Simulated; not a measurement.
# Ba2Cu3Br2O4, r2SCAN: a self-consistent calculation at fixed positions

Program: an electronic-structure code (development build), plane waves with its own PAW datasets. The cell is a slab in vacuum. It was generated, and needn't be a real material.

## Input

Lengths are in Å, energies in eV and positions fractional. Keys for the starting density, mixing and convergence are left out.

```yaml
crystal:
  lattice:
    - [11.559245, 0.0, 0.0]
    - [1.405804, 5.516123, 0.0]
    - [0.0, 0.0, 11.010263]
  atoms:
    - { symbol: Ba, position: [0.599391, 0.204123, 0.308767] }
    - { symbol: Ba, position: [0.000165, 0.496505, 0.242133] }
    - { symbol: Cu, position: [0.301021, 0.382065, 0.285716] }
    - { symbol: Cu, position: [0.118995, 0.945897, 0.108448] }
    - { symbol: Cu, position: [0.296888, 0.867606, 0.280549] }
    - { symbol: Br, position: [0.705713, 0.641676, 0.184506] }
    - { symbol: Br, position: [0.53019, 0.237569, 0.030467] }
    - { symbol: O, position: [0.027402, 0.233545, 0.022887] }
    - { symbol: O, position: [0.210334, 0.139864, 0.198421] }
    - { symbol: O, position: [0.20283, 0.661958, 0.191319] }
    - { symbol: O, position: [0.033455, 0.726772, 0.04374] }
kpoints:
  mp_grid: { grid: [2, 3, 1], shift: [0.0, 0.5, 0.0] }
magnetization:
  spin_polarized: false
scf:
  occupations: { method: fermi_dirac }
  lower_state_search: "off"
hamiltonian:
  pseudopotentials: { kind: paw }
  xc: r2scan
basis:
  ecutwfc: 500
```

## Result

- Free energy: -39677.3049 eV per cell, -3607.0277 eV per atom (its zero depends on the PAW datasets)
- Energy extrapolated to zero smearing: -39677.1754 eV per cell
- Valence electrons: 115
- k-points at the start of the run: 4
- Spin: not polarised

Electrons near each atom are the smooth valence density's integral over a sphere (radii in Å: Ba 1.40, Cu 1.40, Br 1.40, O 0.95). The spheres may overlap, only waves up to 11 Å⁻¹ are summed, and the values aren't ionic charges.

| Atom | Electrons |
|---|---|
| Ba 1 | 7.28 |
| Ba 2 | 7.32 |
| Cu 3 | 18.24 |
| Cu 4 | 18.99 |
| Cu 5 | 18.51 |
| Br 6 | 6.06 |
| Br 7 | 6.01 |
| O 8 | 5.35 |
| O 9 | 5.60 |
| O 10 | 5.58 |
| O 11 | 5.39 |

Long-wave Fourier components of the smooth valence density, as its integral over the cell times exp(-iG·r), in electrons:

| h k l | d, Å | Re | Im |
|---|---|---|---|
| 1 0 0 | 11.201 | 10.5 | -49.0 |
| 0 0 1 | 11.010 | 29.6 | -85.8 |
| 1 0 1 | 7.852 | -21.6 | -8.31 |
| 1 0 -1 | 7.852 | 63.3 | -4.24 |
| 2 0 0 | 5.601 | -16.7 | -18.6 |
| 1 1 0 | 5.518 | 10.7 | 1.05 |
| 0 1 0 | 5.516 | 7.34 | -0.62 |
| 0 0 2 | 5.505 | -37.0 | -16.7 |
| 2 0 1 | 4.992 | 10.1 | 4.12 |
| 2 0 -1 | 4.992 | 22.5 | -52.0 |
| 1 0 2 | 4.941 | 9.06 | 4.58 |
| 1 0 -2 | 4.941 | 17.2 | 51.6 |
| 1 1 1 | 4.933 | 9.84 | -9.30 |
| 1 1 -1 | 4.933 | 11.0 | 0.22 |

This state isn't known to be the ground state.
